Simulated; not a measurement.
# Cu4BaAs2, r2SCAN with spin-orbit coupling: a self-consistent calculation at fixed positions

Program: an electronic-structure code (development build), plane waves with its own PAW datasets. The cell is strained, with displaced atoms. It was generated, and needn't be a real material.

## Input

Lengths are in Å, energies in eV and positions fractional. Keys for the starting density, mixing and convergence are left out.

```yaml
crystal:
  lattice:
    - [2.112171, 3.650321, 0.004595]
    - [-2.086533, 3.63552, 0.012548]
    - [-0.023872, -2.409542, 8.163494]
  atoms:
    - { symbol: Cu, position: [0.215658, 0.124281, 0.426716] }
    - { symbol: Cu, position: [0.906282, 0.749285, 0.564821] }
    - { symbol: Cu, position: [0.450995, 0.366533, 0.279351] }
    - { symbol: Cu, position: [0.525778, 0.561094, 0.676241] }
    - { symbol: Ba, position: [0.0319, 0.928991, 0.043133] }
    - { symbol: As, position: [0.209482, 0.228995, 0.725776] }
    - { symbol: As, position: [0.714021, 0.771764, 0.24178] }
kpoints:
  mp_grid: { grid: [5, 5, 3], shift: [0.5, 0.5, 0.0] }
magnetization:
  noncollinear: true
  spin_orbit: true
scf:
  occupations: { method: methfessel_paxton, width: 0.0135 }
hamiltonian:
  pseudopotentials: { kind: paw_fr }
  xc: r2scan
basis:
  ecutwfc: 500
```

## Result

- Free energy: -42193.2055 eV per cell, -6027.6008 eV per atom (its zero depends on the PAW datasets)
- Energy extrapolated to zero smearing: -42193.2055 eV per cell
- Valence electrons: 116
- k-points at the start of the run: 38
- Spin: spinor wavefunctions, with every site's spin moment under 0.01 μB

Electrons near each atom are the smooth valence density's integral over a sphere (radii in Å: Cu 1.40, Ba 1.40, As 1.40). The spheres may overlap, only waves up to 11 Å⁻¹ are summed, and the values aren't ionic charges.

| Atom | Electrons |
|---|---|
| Cu 1 | 18.60 |
| Cu 2 | 18.60 |
| Cu 3 | 18.87 |
| Cu 4 | 18.69 |
| Ba 5 | 7.59 |
| As 6 | 14.26 |
| As 7 | 14.61 |

Long-wave Fourier components of the smooth valence density, as its integral over the cell times exp(-iG·r), in electrons:

| h k l | d, Å | Re | Im |
|---|---|---|---|
| 0 0 1 | 8.169 | -37.9 | -4.89 |
| 0 0 2 | 4.085 | -22.7 | -13.7 |
| 1 0 0 | 3.609 | -9.23 | -9.68 |
| 1 1 -1 | 3.601 | -0.07 | -3.03 |
| 0 1 0 | 3.591 | -6.81 | 0.85 |
| 1 0 -1 | 3.498 | -5.82 | -1.78 |
| 1 1 0 | 3.496 | -14.4 | 1.78 |
| 0 1 -1 | 3.472 | 7.47 | 7.84 |
| 1 0 1 | 3.134 | 1.47 | 14.8 |
| 0 1 1 | 3.129 | -3.82 | -9.37 |
| 1 1 -2 | 3.125 | -8.43 | 4.40 |
| 1 1 1 | 2.930 | 24.2 | 7.59 |
| 1 0 -2 | 2.928 | 15.7 | 0.57 |
| 0 1 -2 | 2.908 | -2.59 | -2.11 |

This state isn't known to be the ground state.
